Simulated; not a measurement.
# I4N4Ca8, a composed functional: a self-consistent calculation at fixed positions

Program: an electronic-structure code (development build), plane waves with its own PAW datasets. The cell is a slab in vacuum. It was generated, and needn't be a real material.

## Input

Lengths are in Å, energies in eV and positions fractional. Keys for the starting density, mixing and convergence are left out.

```yaml
crystal:
  lattice:
    - [22.422297, 0.0, 0.0]
    - [0.275127, 3.85614, 0.0]
    - [0.0, 0.0, 23.28592892]
  atoms:
    - { symbol: I, position: [0.268, 0.52621, 0.39097985] }
    - { symbol: I, position: [0.289784, 0.993696, 0.53992132] }
    - { symbol: I, position: [0.752788, 0.635929, 0.36502731] }
    - { symbol: I, position: [0.784604, 0.21065, 0.50646973] }
    - { symbol: "N", position: [0.014367, 0.069369, 0.37353432] }
    - { symbol: "N", position: [0.047137, 0.635777, 0.52487571] }
    - { symbol: "N", position: [0.510297, 0.377275, 0.45067537] }
    - { symbol: "N", position: [0.553317, 0.782684, 0.59367682] }
    - { symbol: Ca, position: [0.931631, 0.642749, 0.45249015] }
    - { symbol: Ca, position: [0.948963, 0.206559, 0.56851369] }
    - { symbol: Ca, position: [0.421558, 0.861805, 0.4022993] }
    - { symbol: Ca, position: [0.442659, 0.425838, 0.55205236] }
    - { symbol: Ca, position: [0.598346, 0.749004, 0.48453394] }
    - { symbol: Ca, position: [0.633239, 0.329122, 0.63497269] }
    - { symbol: Ca, position: [0.101676, 0.055166, 0.46116581] }
    - { symbol: Ca, position: [0.138482, 0.512058, 0.61463553] }
kpoints:
  mp_grid: { grid: [1, 5, 1], shift: [0.0, 0.5, 0.0] }
magnetization:
  spin_polarized: false
scf:
  occupations: { method: fermi_dirac }
  lower_state_search: "off"
hamiltonian:
  pseudopotentials: { kind: paw }
  xc:
    exchange: { pbe: { weight: 1.0, kappa: 1.219, mu: 0.1222 } }
    correlation: pbe
efield:
  axis: 3
  dipole_correction: true
  amplitude: 0.233
basis:
  ecutwfc: 420
```

## Result

- Free energy: -45523.3219 eV per cell, -2845.2076 eV per atom (its zero depends on the PAW datasets)
- Energy extrapolated to zero smearing: -45523.0763 eV per cell
- Valence electrons: 168
- k-points at the start of the run: 3
- Spin: not polarised

Electrons near each atom are the smooth valence density's integral over a sphere (radii in Å: I 1.40, N 1.02, Ca 1.40). The spheres may overlap, only waves up to 11 Å⁻¹ are summed, and the values aren't ionic charges.

| Atom | Electrons |
|---|---|
| I 1 | 15.03 |
| I 2 | 15.02 |
| I 3 | 14.97 |
| I 4 | 15.00 |
| N 5 | 4.18 |
| N 6 | 4.37 |
| N 7 | 4.35 |
| N 8 | 4.33 |
| Ca 9 | 8.26 |
| Ca 10 | 8.29 |
| Ca 11 | 8.22 |
| Ca 12 | 8.22 |
| Ca 13 | 8.26 |
| Ca 14 | 8.29 |
| Ca 15 | 8.28 |
| Ca 16 | 8.23 |

Long-wave Fourier components of the smooth valence density, as the integral over the cell of the density times exp(-iG·r), in electrons:

| h k l | d, Å | Re | Im |
|---|---|---|---|
| 0 0 1 | 23.286 | -144 | -11.1 |
| 1 0 0 | 22.365 | -1.96 | -1.00 |
| 1 0 1 | 16.130 | 2.46 | -0.18 |
| 1 0 -1 | 16.130 | -0.72 | 5.04 |
| 0 0 2 | 11.643 | 84.7 | 13.7 |
| 2 0 0 | 11.183 | -14.6 | 1.85 |
| 1 0 2 | 10.327 | 0.07 | -1.03 |
| 1 0 -2 | 10.327 | 3.50 | -7.14 |
| 2 0 1 | 10.081 | 22.7 | 9.41 |
| 2 0 -1 | 10.081 | -4.82 | -18.5 |
| 2 0 2 | 8.065 | -13.9 | -7.53 |
| 2 0 -2 | 8.065 | 20.5 | 27.6 |
| 0 0 3 | 7.762 | -23.1 | -5.50 |
| 3 0 0 | 7.455 | 7.41 | -1.56 |

This state isn't known to be the ground state.
